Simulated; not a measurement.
# Nb2Tl8W2, r2SCAN: a self-consistent calculation at fixed positions

Program: an electronic-structure code (development build), plane waves with its own PAW datasets. The cell is a known structure type with other elements put in, then strained and with its atoms displaced. It was generated, and needn't be a real material.

## Input

Lengths are in Å, energies in eV and positions fractional. Keys for the starting density, mixing and convergence are left out.

```yaml
crystal:
  lattice:
    - [6.426236, 0.007518, -0.094197]
    - [0.009253, 8.157294, -0.123162]
    - [-0.104088, -0.106766, 6.805514]
  atoms:
    - { symbol: Nb, position: [0.495281, 0.665844, 0.243011] }
    - { symbol: Nb, position: [0.510938, 0.326481, 0.748263] }
    - { symbol: Tl, position: [0.225726, 0.11026, 0.917103] }
    - { symbol: Tl, position: [0.778139, 0.112187, 0.591632] }
    - { symbol: Tl, position: [0.78126, 0.900809, 0.080134] }
    - { symbol: Tl, position: [0.231743, 0.894402, 0.422138] }
    - { symbol: Tl, position: [0.26781, 0.372173, 0.390436] }
    - { symbol: Tl, position: [0.729484, 0.376865, 0.112747] }
    - { symbol: Tl, position: [0.737406, 0.62521, 0.596261] }
    - { symbol: Tl, position: [0.274979, 0.613092, 0.89805] }
    - { symbol: W, position: [0.993221, 0.191931, 0.251308] }
    - { symbol: W, position: [0.014223, 0.834892, 0.744148] }
kpoints:
  mp_grid: { grid: [3, 3, 3], shift: [0.5, 0.5, 0.5] }
magnetization:
  spin_polarized: false
scf:
  occupations: { method: fermi_dirac }
  lower_state_search: "off"
hamiltonian:
  pseudopotentials: { kind: paw }
  xc: r2scan
basis:
  ecutwfc: 500
```

## Result

- Free energy: -121574.0648 eV per cell, -10131.1721 eV per atom (its zero depends on the PAW datasets)
- Energy extrapolated to zero smearing: -121573.8073 eV per cell
- Valence electrons: 158
- k-points at the start of the run: 14
- Spin: not polarised

Electrons near each atom are the smooth valence density's integral over a sphere (radii in Å: Nb 1.40, Tl 1.40, W 1.40). The spheres may overlap, only waves up to 11 Å⁻¹ are summed, and the values aren't ionic charges.

| Atom | Electrons |
|---|---|
| Nb 1 | 11.16 |
| Nb 2 | 11.17 |
| Tl 3 | 11.38 |
| Tl 4 | 11.41 |
| Tl 5 | 11.34 |
| Tl 6 | 11.38 |
| Tl 7 | 11.51 |
| Tl 8 | 11.54 |
| Tl 9 | 11.40 |
| Tl 10 | 11.43 |
| W 11 | 12.50 |
| W 12 | 12.35 |

Long-wave Fourier components of the smooth valence density, as its integral over the cell times exp(-iG·r), in electrons:

| h k l | d, Å | Re | Im |
|---|---|---|---|
| 0 1 0 | 8.154 | 2.66 | -2.92 |
| 0 0 1 | 6.801 | -0.31 | -0.34 |
| 1 0 0 | 6.424 | 3.74 | -0.23 |
| 0 1 -1 | 5.304 | 6.68 | -3.64 |
| 0 1 1 | 5.146 | -7.23 | 2.43 |
| 1 1 0 | 5.050 | 29.4 | -0.97 |
| 1 -1 0 | 5.042 | 25.9 | 0.56 |
| 1 0 -1 | 4.741 | -1.40 | -0.73 |
| 1 0 1 | 4.602 | -0.52 | -0.03 |
| 1 1 -1 | 4.140 | 30.6 | -0.49 |
| 0 2 0 | 4.077 | -11.9 | 1.22 |
| 1 -1 -1 | 4.059 | -28.8 | 1.97 |
| 1 -1 1 | 4.042 | 29.7 | 2.72 |
| 1 1 1 | 3.974 | -27.1 | 3.21 |

This state isn't known to be the ground state.
